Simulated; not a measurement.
# Br4F12, r2SCAN: a self-consistent calculation at fixed positions

Program: an electronic-structure code (development build), plane waves with its own PAW datasets. The cell is a known structure type with other elements put in, at an estimated volume. It was generated, and needn't be a real material.

## Input

Lengths are in Å, energies in eV and positions fractional. Keys for the starting density, mixing and convergence are left out.

```yaml
crystal:
  lattice:
    - [8.998666, 0.0, 0.0]
    - [0.0, 6.213365, 0.0]
    - [0.0, 0.0, 4.611561]
  atoms:
    - { symbol: Br, position: [0.1582, 0.25, 0.379] }
    - { symbol: Br, position: [0.3418, 0.75, 0.879] }
    - { symbol: Br, position: [0.6582, 0.25, 0.121] }
    - { symbol: Br, position: [0.8418, 0.75, 0.621] }
    - { symbol: F, position: [0.0422, 0.25, 0.101] }
    - { symbol: F, position: [0.4578, 0.75, 0.601] }
    - { symbol: F, position: [0.5422, 0.25, 0.399] }
    - { symbol: F, position: [0.9578, 0.75, 0.899] }
    - { symbol: F, position: [0.1517, 0.5315, 0.3634] }
    - { symbol: F, position: [0.3483, 0.4685, 0.8634] }
    - { symbol: F, position: [0.6517, 0.9685, 0.1366] }
    - { symbol: F, position: [0.8483, 0.0315, 0.6366] }
    - { symbol: F, position: [0.8483, 0.4685, 0.6366] }
    - { symbol: F, position: [0.6517, 0.5315, 0.1366] }
    - { symbol: F, position: [0.3483, 0.0315, 0.8634] }
    - { symbol: F, position: [0.1517, 0.9685, 0.3634] }
kpoints:
  mp_grid: { grid: [2, 3, 4], shift: [0.5, 0.5, 0.5] }
magnetization:
  spin_polarized: false
scf:
  occupations: { method: cold, width: 0.1611 }
  lower_state_search: "off"
hamiltonian:
  pseudopotentials: { kind: paw }
  xc: r2scan
basis:
  ecutwfc: 500
```

## Result

- Free energy: -20866.6528 eV per cell, -1304.1658 eV per atom (its zero depends on the PAW datasets)
- Energy extrapolated to zero smearing: -20866.6528 eV per cell
- Valence electrons: 112
- k-points at the start of the run: 4
- Spin: not polarised

Electrons near each atom are the smooth valence density's integral over a sphere (radii in Å: Br 1.40, F 0.96). The spheres may overlap, only waves up to 11 Å⁻¹ are summed, and the values aren't ionic charges.

| Atom | Electrons |
|---|---|
| Br 1 | 7.74 |
| Br 2 | 7.74 |
| Br 3 | 7.74 |
| Br 4 | 7.74 |
| F 5 | 6.79 |
| F 6 | 6.79 |
| F 7 | 6.79 |
| F 8 | 6.79 |
| F 9 | 6.77 |
| F 10 | 6.77 |
| F 11 | 6.77 |
| F 12 | 6.77 |
| F 13 | 6.77 |
| F 14 | 6.77 |
| F 15 | 6.77 |
| F 16 | 6.77 |

Long-wave Fourier components of the smooth valence density, as its integral over the cell times exp(-iG·r), in electrons:

| h k l | d, Å | Re | Im |
|---|---|---|---|
| 2 0 0 | 4.499 | -2.04 | 0.00 |
| 1 0 1 | 4.104 | -6.09 | 0.00 |
| 1 0 -1 | 4.104 | -6.09 | 0.00 |
| 0 1 1 | 3.703 | -16.4 | 0.00 |
| 0 1 -1 | 3.703 | 16.4 | 0.00 |
| 2 1 0 | 3.644 | -15.4 | 0.00 |
| 2 -1 0 | 3.644 | 15.4 | 0.00 |
| 1 1 1 | 3.424 | -1.96 | 0.00 |
| 1 1 -1 | 3.424 | -1.96 | 0.00 |
| 1 -1 1 | 3.424 | 1.96 | 0.00 |
| 1 -1 -1 | 3.424 | 1.96 | 0.00 |
| 2 0 1 | 3.220 | -45.5 | 0.00 |
| 2 0 -1 | 3.220 | 45.5 | 0.00 |
| 0 2 0 | 3.107 | 7.85 | 0.00 |

This state isn't known to be the ground state.
